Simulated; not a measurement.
# Co2O2, PBEsol +U: a self-consistent calculation at fixed positions

Program: an electronic-structure code (development build), plane waves with its own PAW datasets. The cell is a known structure type with other elements put in, at an estimated volume. It was generated, and needn't be a real material.

## Input

Lengths are in Å, energies in eV and positions fractional. Keys for the starting density, mixing and convergence are left out.

```yaml
crystal:
  lattice:
    - [4.31377798, 2.15688899, 2.15688899]
    - [2.15688899, 4.31377798, 2.15688899]
    - [2.15688899, 2.15688899, 4.31377798]
  atoms:
    - { symbol: Co, position: [0.0, 0.0, 0.0], spin: 3.0 }
    - { symbol: Co, position: [0.5, 0.5, 0.5], spin: -3.0 }
    - { symbol: O, position: [0.25, 0.25, 0.25] }
    - { symbol: O, position: [0.75, 0.75, 0.75] }
kpoints:
  mp_grid: { grid: [7, 7, 7], shift: [0.0, 0.0, 0.0] }
magnetization:
  spin_polarized: true
scf:
  occupations: { method: fermi_dirac }
hamiltonian:
  pseudopotentials: { kind: paw }
  xc: pbesol
  hubbard:
    projectors: all-electron-ortho-atomic
    sites: [{ species: Co, l: d, u_eff: 2.28 }]
basis:
  ecutwfc: 420
```

## Result

- Free energy: -11303.3640 eV per cell, -2825.8410 eV per atom (its zero depends on the PAW datasets)
- Energy extrapolated to zero smearing: -11303.3639 eV per cell
- Valence electrons: 46
- k-points at the start of the run: 44
- Spin: collinear
- Total spin moment of the cell: about 0.0 μB

Electrons near each atom are the smooth valence density's integral over a sphere (radii in Å: Co 1.39, O 0.95). The spheres may overlap, only waves up to 11 Å⁻¹ are summed, and the values aren't ionic charges. The spin moments are the program's own, from other spheres that don't overlap.

| Atom | Electrons | Spin moment, μB |
|---|---|---|
| Co 1 | 16.40 | 2.50 |
| Co 2 | 16.40 | -2.50 |
| O 3 | 5.69 | 0.00 |
| O 4 | 5.69 | 0.00 |

Long-wave Fourier components of the smooth valence density, as its integral over the cell times exp(-iG·r), in electrons:

| h k l | d, Å | Re | Im |
|---|---|---|---|
| 1 0 1 | 2.491 | 14.8 | 0.00 |
| 0 1 1 | 2.491 | 14.8 | 0.00 |
| 1 1 0 | 2.491 | 14.8 | 0.00 |
| 2 2 2 | 2.491 | 14.9 | 0.00 |
| 1 2 1 | 2.157 | 26.9 | 0.00 |
| 2 1 1 | 2.157 | 26.9 | 0.00 |
| 1 1 2 | 2.157 | 26.9 | 0.00 |
| 1 -1 0 | 1.525 | 18.1 | 0.00 |
| 0 1 -1 | 1.525 | 18.1 | 0.00 |
| 1 0 -1 | 1.525 | 18.1 | 0.00 |
| 3 2 3 | 1.525 | 18.4 | 0.00 |
| 2 3 3 | 1.525 | 18.4 | 0.00 |
| 3 3 2 | 1.525 | 18.4 | 0.00 |
| 0 2 0 | 1.301 | 9.04 | 0.00 |

This state isn't known to be the ground state.
